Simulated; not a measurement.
# Cd8, PBE with spin-orbit coupling: a self-consistent calculation at fixed positions

Program: an electronic-structure code (development build), plane waves with its own PAW datasets. The cell is disordered. It was generated, and needn't be a real material.

## Input

Lengths are in Å, energies in eV and positions fractional. Keys for the starting density, mixing and convergence are left out.

```yaml
crystal:
  lattice:
    - [6.926015, 0.415857, 0.243032]
    - [0.745837, 5.414133, 0.760625]
    - [0.083633, -0.317817, 6.00695]
  atoms:
    - { symbol: Cd, position: [0.958315, 0.317222, 0.600138] }
    - { symbol: Cd, position: [0.047337, 0.899658, 0.979272] }
    - { symbol: Cd, position: [0.45822, 0.678697, 0.142311] }
    - { symbol: Cd, position: [0.511082, 0.367419, 0.601302] }
    - { symbol: Cd, position: [0.713509, 0.790062, 0.73442] }
    - { symbol: Cd, position: [0.310062, 0.919199, 0.560849] }
    - { symbol: Cd, position: [0.62835, 0.142719, 0.107246] }
    - { symbol: Cd, position: [0.152934, 0.354437, 0.13543] }
kpoints:
  mp_grid: { grid: [3, 4, 3], shift: [0.0, 0.0, 0.5] }
magnetization:
  noncollinear: true
  spin_orbit: true
scf:
  occupations: { method: cold, width: 0.0153 }
hamiltonian:
  pseudopotentials: { kind: paw_fr }
  xc: pbe
basis:
  ecutwfc: 420
```

## Result

- Free energy: -66056.0721 eV per cell, -8257.0090 eV per atom (its zero depends on the PAW datasets)
- Energy extrapolated to zero smearing: -66056.0721 eV per cell
- Valence electrons: 160
- k-points at the start of the run: 19
- Spin: spinor wavefunctions, with every site's spin moment under 0.01 μB

Electrons near each atom are the smooth valence density's integral over a sphere (radii in Å: Cd 1.40). The spheres may overlap, only waves up to 11 Å⁻¹ are summed, and the values aren't ionic charges.

| Atom | Electrons |
|---|---|
| Cd 1 | 18.64 |
| Cd 2 | 18.68 |
| Cd 3 | 18.69 |
| Cd 4 | 18.64 |
| Cd 5 | 18.67 |
| Cd 6 | 18.67 |
| Cd 7 | 18.65 |
| Cd 8 | 18.63 |

Long-wave Fourier components of the smooth valence density, as its integral over the cell times exp(-iG·r), in electrons:

| h k l | d, Å | Re | Im |
|---|---|---|---|
| 1 0 0 | 6.802 | -13.8 | -5.07 |
| 0 0 1 | 5.990 | 7.51 | 9.37 |
| 0 1 0 | 5.391 | 7.44 | -4.86 |
| 1 1 0 | 4.695 | 7.06 | -11.0 |
| 1 0 1 | 4.561 | -9.60 | 9.34 |
| 1 0 -1 | 4.432 | 28.0 | -6.82 |
| 0 1 1 | 4.177 | 0.44 | 20.0 |
| 1 -1 0 | 3.873 | 2.92 | 13.4 |
| 1 1 1 | 3.868 | 13.2 | 23.0 |
| 0 1 -1 | 3.856 | 19.8 | 5.53 |
| 1 1 -1 | 3.544 | -3.30 | 31.8 |
| 2 0 0 | 3.401 | 22.4 | -20.2 |
| 1 -1 -1 | 3.315 | -7.83 | 0.17 |
| 1 -1 1 | 3.193 | 29.3 | 25.8 |

This state isn't known to be the ground state.
